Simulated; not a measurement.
# Bi2O4DyBr, LDA +U: a self-consistent calculation at fixed positions

Program: an electronic-structure code (development build), plane waves with its own PAW datasets. The cell is a known structure type with other elements put in, at an estimated volume. It was generated, and needn't be a real material.

## Input

Lengths are in Å, energies in eV and positions fractional. Keys for the starting density, mixing and convergence are left out.

```yaml
crystal:
  lattice:
    - [3.91711175, 0.0, 0.0]
    - [0.0, 3.91711175, 0.0]
    - [0.0, 0.0, 9.2642815]
  atoms:
    - { symbol: Bi, position: [0.5, 0.5, 0.7284] }
    - { symbol: Bi, position: [0.5, 0.5, 0.2716] }
    - { symbol: O, position: [0.5, 0.0, 0.847] }
    - { symbol: O, position: [0.0, 0.5, 0.847] }
    - { symbol: O, position: [0.5, 0.0, 0.153] }
    - { symbol: O, position: [0.0, 0.5, 0.153] }
    - { symbol: Dy, position: [0.0, 0.0, 0.0] }
    - { symbol: Br, position: [0.0, 0.0, 0.5] }
kpoints:
  mp_grid: { grid: [5, 5, 2], shift: [0.0, 0.0, 0.0] }
magnetization:
  spin_polarized: true
scf:
  occupations: { method: fermi_dirac, width: 0.0146 }
hamiltonian:
  pseudopotentials: { kind: paw }
  xc: lda
  hubbard:
    projectors: all-electron-ortho-atomic
    sites:
      - { species: Dy, l: f, u_eff: 2.97 }
      - { species: O, l: p, u_eff: 0.0 }
    v: [{ species: [Dy, O], l: [f, p], v: 0.31, r_cut: 2.901 }]
basis:
  ecutwfc: 420
```

## Result

- Free energy: -39482.3131 eV per cell, -4935.2891 eV per atom (its zero depends on the PAW datasets)
- Energy extrapolated to zero smearing: -39482.3131 eV per cell
- Valence electrons: 81
- k-points at the start of the run: 26 (the crystal's symmetry wasn't imposed)
- Spin: collinear
- Total spin moment of the cell: about 5.0 μB

Electrons near each atom are the smooth valence density's integral over a sphere (radii in Å: Bi 1.40, O 0.95, Dy 1.40, Br 1.40). The spheres may overlap, only waves up to 11 Å⁻¹ are summed, and the values aren't ionic charges. The spin moments are the program's own, from other spheres that don't overlap.

| Atom | Electrons | Spin moment, μB |
|---|---|---|
| Bi 1 | 12.73 | 0.00 |
| Bi 2 | 12.73 | 0.00 |
| O 3 | 5.64 | 0.01 |
| O 4 | 5.64 | 0.01 |
| O 5 | 5.64 | 0.01 |
| O 6 | 5.64 | 0.01 |
| Dy 7 | 17.74 | 4.90 |
| Br 8 | 6.03 | 0.00 |

Long-wave Fourier components of the smooth valence density, as its integral over the cell times exp(-iG·r), in electrons:

| h k l | d, Å | Re | Im |
|---|---|---|---|
| 0 0 1 | 9.264 | 22.0 | 0.00 |
| 0 0 2 | 4.632 | -7.80 | 0.00 |
| 0 1 0 | 3.917 | -0.68 | 0.00 |
| 1 0 0 | 3.917 | -0.68 | 0.00 |
| 0 1 1 | 3.608 | 12.9 | 0.00 |
| 0 1 -1 | 3.608 | 12.9 | 0.00 |
| 1 0 1 | 3.608 | 12.9 | 0.00 |
| 1 0 -1 | 3.608 | 12.9 | 0.00 |
| 0 0 3 | 3.088 | -1.55 | 0.00 |
| 0 1 2 | 2.991 | 30.4 | 0.00 |
| 0 1 -2 | 2.991 | 30.4 | 0.00 |
| 1 0 2 | 2.991 | 30.4 | 0.00 |
| 1 0 -2 | 2.991 | 30.4 | 0.00 |
| 1 1 0 | 2.770 | 11.5 | 0.00 |

This state isn't known to be the ground state. An open f shell has many self-consistent states, and a run often ends in a higher one.
